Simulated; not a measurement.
# Hf2Ru2, LDA: a self-consistent calculation at fixed positions

Program: an electronic-structure code (development build), plane waves with its own PAW datasets. The cell is a crystal's, with a point defect. It was generated, and needn't be a real material.

## Input

Lengths are in Å, energies in eV and positions fractional. Keys for the starting density, mixing and convergence are left out.

```yaml
crystal:
  lattice:
    - [6.612998, -0.079921, 0.046649]
    - [-0.03996, 3.225114, -0.044653]
    - [0.023324, -0.044653, 3.158607]
  atoms:
    - { symbol: Hf, position: [0.260432, 0.494643, 0.502596] }
    - { symbol: Ru, position: [0.752329, 0.519924, 0.498659], spin: 2, spin_axis: [0.00738, -0.01414, 0.99987] }
    - { symbol: Hf, position: [0.995858, 0.98599, 0.007213] }
    - { symbol: Ru, position: [0.482949, 0.982473, 0.995942], spin: -2, spin_axis: [0.00738, -0.01414, 0.99987] }
kpoints:
  mp_grid: { grid: [3, 6, 6], shift: [0.5, 0.5, 0.0] }
magnetization:
  noncollinear: true
  spin_orbit: false
scf:
  occupations: { method: fermi_dirac, width: 0.0132 }
hamiltonian:
  pseudopotentials: { kind: paw }
  xc: lda
basis:
  ecutwfc: 420
```

## Result

- Free energy: -42470.3859 eV per cell, -10617.5965 eV per atom (its zero depends on the PAW datasets)
- Energy extrapolated to zero smearing: -42470.3839 eV per cell
- Valence electrons: 84
- k-points at the start of the run: 54
- Spin: spinor wavefunctions
- Total spin moment of the cell: about (0.0, 0.0, 0.0) μB

Electrons near each atom are the smooth valence density's integral over a sphere (radii in Å: Hf 1.40, Ru 1.40). The spheres may overlap, only waves up to 11 Å⁻¹ are summed, and the values aren't ionic charges. The spin moments are the program's own, under a smooth weight round each atom that overlaps its neighbours', so an atom can show some of a neighbour's spin and they needn't add up to the total.

| Atom | Electrons | Spin moment (x, y, z), μB |
|---|---|---|
| Hf 1 | 24.48 | 0.00, 0.00, 0.00 |
| Ru 2 | 15.10 | 0.00, 0.00, 0.01 |
| Hf 3 | 24.39 | 0.00, 0.00, 0.00 |
| Ru 4 | 15.18 | 0.00, 0.00, 0.01 |

Long-wave Fourier components of the smooth valence density, as its integral over the cell times exp(-iG·r), in electrons:

| h k l | d, Å | Re | Im |
|---|---|---|---|
| 1 0 0 | 6.611 | 8.09 | -10.2 |
| 2 0 0 | 3.305 | -0.14 | 6.07 |
| 0 1 0 | 3.224 | -0.05 | 3.44 |
| 0 0 1 | 3.158 | -0.02 | -0.35 |
| 1 -1 0 | 2.925 | 10.4 | 6.63 |
| 1 1 0 | 2.870 | 6.98 | 7.65 |
| 1 0 1 | 2.865 | 9.04 | 6.02 |
| 1 0 -1 | 2.834 | 8.20 | 8.03 |
| 2 -1 0 | 2.336 | 42.9 | -1.41 |
| 2 0 1 | 2.299 | 42.0 | -0.43 |
| 0 1 -1 | 2.288 | 41.8 | 2.21 |
| 2 1 0 | 2.280 | 41.2 | 1.75 |
| 2 0 -1 | 2.268 | 41.4 | 0.80 |
| 0 1 1 | 2.225 | 40.6 | 0.94 |

This state isn't known to be the ground state.
